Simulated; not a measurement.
# TiYS2, PBE: a self-consistent calculation at fixed positions

Program: an electronic-structure code (development build), plane waves with its own PAW datasets. The cell is a known structure type with other elements put in, at an estimated volume. It was generated, and needn't be a real material.

## Input

Lengths are in Å, energies in eV and positions fractional. Keys for the starting density, mixing and convergence are left out.

```yaml
crystal:
  lattice:
    - [1.77226132, 3.06964414, 0.0]
    - [-1.77226132, 3.06964414, 0.0]
    - [-1.77226132, 1.02321105, 7.00934582]
  atoms:
    - { symbol: Ti, position: [0.0, 0.0, 0.0], spin: 1, spin_axis: [1.0, 0.0, 0.0] }
    - { symbol: "Y", position: [0.5, 0.0, 0.5] }
    - { symbol: S, position: [0.274, 0.452, 0.822] }
    - { symbol: S, position: [0.726, 0.548, 0.178] }
kpoints:
  mp_grid: { grid: [6, 6, 3], shift: [0.0, 0.5, 0.5] }
magnetization:
  noncollinear: true
  spin_orbit: false
  spin_spiral: { q: [-0.456, 0.069, 0.175] }
scf:
  occupations: { method: cold, width: 0.1728 }
hamiltonian:
  pseudopotentials: { kind: paw }
  xc: pbe
basis:
  ecutwfc: 420
```

## Result

- Free energy: -8157.6970 eV per cell, -2039.4242 eV per atom (its zero depends on the PAW datasets)
- Energy extrapolated to zero smearing: -8157.6976 eV per cell
- Valence electrons: 35
- k-points at the start of the run: 54
- Spin: spinor wavefunctions

Electrons near each atom are the smooth valence density's integral over a sphere (radii in Å: Ti 1.40, Y 1.40, S 1.32). The spheres may overlap, only waves up to 11 Å⁻¹ are summed, and the values aren't ionic charges. The spin moments are the program's own, under a smooth weight round each atom that overlaps its neighbours', so an atom can show some of a neighbour's spin and they needn't add up to the total. Each is in the spiral's frame at its atom.

| Atom | Electrons | Spin moment (x, y, z), μB |
|---|---|---|
| Ti 1 | 11.27 | 0.01, 0.00, 0.00 |
| Y 2 | 8.84 | 0.00, 0.00, 0.00 |
| S 3 | 5.56 | 0.00, 0.00, 0.00 |
| S 4 | 5.56 | 0.00, 0.00, 0.00 |

Long-wave Fourier components of the smooth valence density, as its integral over the cell times exp(-iG·r), in electrons:

| h k l | d, Å | Re | Im |
|---|---|---|---|
| 0 0 1 | 7.009 | 5.98 | 0.00 |
| 0 0 2 | 3.505 | 10.3 | 0.00 |
| 0 1 1 | 3.038 | 1.36 | 0.00 |
| 1 0 0 | 3.038 | 1.36 | 0.00 |
| 1 1 0 | 3.038 | 1.36 | 0.00 |
| 0 1 0 | 2.947 | 7.36 | 0.00 |
| 1 0 -1 | 2.947 | 7.35 | 0.00 |
| 1 1 1 | 2.947 | 7.35 | 0.00 |
| 0 1 2 | 2.651 | 14.4 | 0.00 |
| 1 1 -1 | 2.651 | 14.4 | 0.00 |
| 1 0 1 | 2.651 | 14.4 | 0.00 |
| 0 1 -1 | 2.479 | -0.36 | 0.00 |
| 1 0 -2 | 2.479 | -0.36 | 0.00 |
| 1 1 2 | 2.479 | -0.36 | 0.00 |

This state isn't known to be the ground state.
